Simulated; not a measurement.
# Se2Cu3Cl2C6, r2SCAN: a self-consistent calculation at fixed positions

Program: an electronic-structure code (development build), plane waves with its own PAW datasets. The cell is a known structure type with other elements put in, at an estimated volume. It was generated, and needn't be a real material.

## Input

Lengths are in Å, energies in eV and positions fractional. Keys for the starting density, mixing and convergence are left out.

```yaml
crystal:
  lattice:
    - [4.469955, 3.1105, 0.0]
    - [4.469955, -3.1105, 0.0]
    - [2.624541, 0.0, -7.118714]
  atoms:
    - { symbol: Se, position: [0.84244, 0.84244, 0.73715] }
    - { symbol: Se, position: [0.15756, 0.15756, 0.26285] }
    - { symbol: Cu, position: [0.0, 0.0, 0.0] }
    - { symbol: Cu, position: [0.43034, 0.43034, 0.82039] }
    - { symbol: Cu, position: [0.56966, 0.56966, 0.17961] }
    - { symbol: Cl, position: [0.28908, 0.28908, 0.62983] }
    - { symbol: Cl, position: [0.71092, 0.71092, 0.37017] }
    - { symbol: C, position: [0.72895, 0.11095, 0.8494] }
    - { symbol: C, position: [0.88905, 0.27105, 0.1506] }
    - { symbol: C, position: [0.27105, 0.88905, 0.1506] }
    - { symbol: C, position: [0.11095, 0.72895, 0.8494] }
    - { symbol: C, position: [0.3508, 0.3508, 0.1343] }
    - { symbol: C, position: [0.6492, 0.6492, 0.8657] }
kpoints:
  mp_grid: { grid: [4, 4, 3], shift: [0.5, 0.5, 0.0] }
magnetization:
  spin_polarized: false
scf:
  occupations: { method: fermi_dirac }
  lower_state_search: "off"
hamiltonian:
  pseudopotentials: { kind: paw }
  xc: r2scan
basis:
  ecutwfc: 500
```

## Result

- Free energy: -34503.7386 eV per cell, -2654.1337 eV per atom (its zero depends on the PAW datasets)
- Energy extrapolated to zero smearing: -34503.6458 eV per cell
- Valence electrons: 127
- k-points at the start of the run: 16
- Spin: not polarised

Electrons near each atom are the smooth valence density's integral over a sphere (radii in Å: Se 1.40, Cu 1.40, Cl 1.28, C 1.06). The spheres may overlap, only waves up to 11 Å⁻¹ are summed, and the values aren't ionic charges.

| Atom | Electrons |
|---|---|
| Se 1 | 16.52 |
| Se 2 | 16.52 |
| Cu 3 | 19.34 |
| Cu 4 | 19.11 |
| Cu 5 | 19.11 |
| Cl 6 | 6.20 |
| Cl 7 | 6.20 |
| C 8 | 3.86 |
| C 9 | 3.86 |
| C 10 | 3.86 |
| C 11 | 3.86 |
| C 12 | 3.80 |
| C 13 | 3.80 |

Long-wave Fourier components of the smooth valence density, as its integral over the cell times exp(-iG·r), in electrons:

| h k l | d, Å | Re | Im |
|---|---|---|---|
| 0 0 1 | 7.119 | 35.7 | 0.00 |
| 0 1 0 | 4.997 | -1.40 | 0.00 |
| 1 0 0 | 4.997 | -1.40 | 0.00 |
| 0 1 1 | 4.555 | -2.98 | 0.00 |
| 1 0 1 | 4.555 | -2.98 | 0.00 |
| 1 1 1 | 4.327 | -18.6 | 0.00 |
| 1 1 0 | 4.194 | 23.1 | 0.00 |
| 0 1 -1 | 3.743 | 10.5 | 0.00 |
| 1 0 -1 | 3.743 | 10.5 | 0.00 |
| 0 0 2 | 3.559 | -31.8 | 0.00 |
| 1 1 2 | 3.344 | -3.35 | 0.00 |
| 1 0 2 | 3.231 | 19.1 | 0.00 |
| 0 1 2 | 3.231 | 19.1 | 0.00 |
| 1 1 -1 | 3.166 | 77.1 | 0.00 |

This state isn't known to be the ground state.
